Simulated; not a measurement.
# Au2InLuMn2Sn2Ir2, PBE: a self-consistent calculation at fixed positions

Program: an electronic-structure code (development build), plane waves with its own PAW datasets. The cell is a stack of two films. It was generated, and needn't be a real material.

## Input

Lengths are in Å, energies in eV and positions fractional. Keys for the starting density, mixing and convergence are left out.

```yaml
crystal:
  lattice:
    - [4.549133, 0.00986, 0.00652]
    - [-2.283105, -3.986405, -0.028153]
    - [0.016028, 0.070659, 11.192961]
  atoms:
    - { symbol: Au, position: [0.658091, 0.004052, 0.140191] }
    - { symbol: Au, position: [0.836004, 0.598657, 0.37121] }
    - { symbol: In, position: [0.900138, 0.594887, 0.022635] }
    - { symbol: Lu, position: [0.299783, 0.302443, 0.258922] }
    - { symbol: Mn, position: [0.372178, 0.34819, 0.509881] }
    - { symbol: Mn, position: [0.91981, 0.640441, 0.80557] }
    - { symbol: Sn, position: [0.982896, 0.681322, 0.569163] }
    - { symbol: Sn, position: [0.720255, 0.997223, 0.835267] }
    - { symbol: Ir, position: [0.633996, 0.916801, 0.63155] }
    - { symbol: Ir, position: [0.333404, 0.358965, 0.946168] }
kpoints:
  mp_grid: { grid: [5, 5, 2], shift: [0.5, 0.0, 0.5] }
magnetization:
  spin_polarized: false
scf:
  occupations: { method: fermi_dirac }
  lower_state_search: "off"
hamiltonian:
  pseudopotentials: { kind: paw }
  xc: pbe
basis:
  ecutwfc: 420
```

## Result

- Free energy: -90337.7653 eV per cell, -9033.7765 eV per atom (its zero depends on the PAW datasets)
- Energy extrapolated to zero smearing: -90337.5098 eV per cell
- Valence electrons: 168
- k-points at the start of the run: 25
- Spin: not polarised

Electrons near each atom are the smooth valence density's integral over a sphere (radii in Å: Au 1.40, In 1.40, Lu 1.40, Mn 1.40, Sn 1.40, Ir 1.40). The spheres may overlap, only waves up to 11 Å⁻¹ are summed, and the values aren't ionic charges.

| Atom | Electrons |
|---|---|
| Au 1 | 17.87 |
| Au 2 | 18.24 |
| In 3 | 11.80 |
| Lu 4 | 22.96 |
| Mn 5 | 14.53 |
| Mn 6 | 14.69 |
| Sn 7 | 12.89 |
| Sn 8 | 12.79 |
| Ir 9 | 16.16 |
| Ir 10 | 15.93 |

Long-wave Fourier components of the smooth valence density, as its integral over the cell times exp(-iG·r), in electrons:

| h k l | d, Å | Re | Im |
|---|---|---|---|
| 0 0 1 | 11.192 | -0.57 | -4.09 |
| 0 0 2 | 5.596 | -0.26 | 2.60 |
| 0 1 0 | 3.981 | -17.3 | -0.22 |
| 1 -1 0 | 3.957 | 24.1 | -9.87 |
| 1 0 0 | 3.943 | -3.42 | 17.5 |
| 0 1 -1 | 3.766 | 33.1 | -16.8 |
| 1 -1 1 | 3.741 | -12.0 | -2.10 |
| 0 1 1 | 3.736 | -16.9 | 1.15 |
| 0 0 3 | 3.731 | -8.35 | 22.9 |
| 1 0 -1 | 3.723 | 16.1 | -5.61 |
| 1 -1 -1 | 3.721 | -2.71 | 28.3 |
| 1 0 1 | 3.714 | -16.7 | 13.1 |
| 0 1 -2 | 3.263 | -21.7 | 31.9 |
| 1 -1 2 | 3.244 | 23.1 | 6.40 |

This state isn't known to be the ground state.
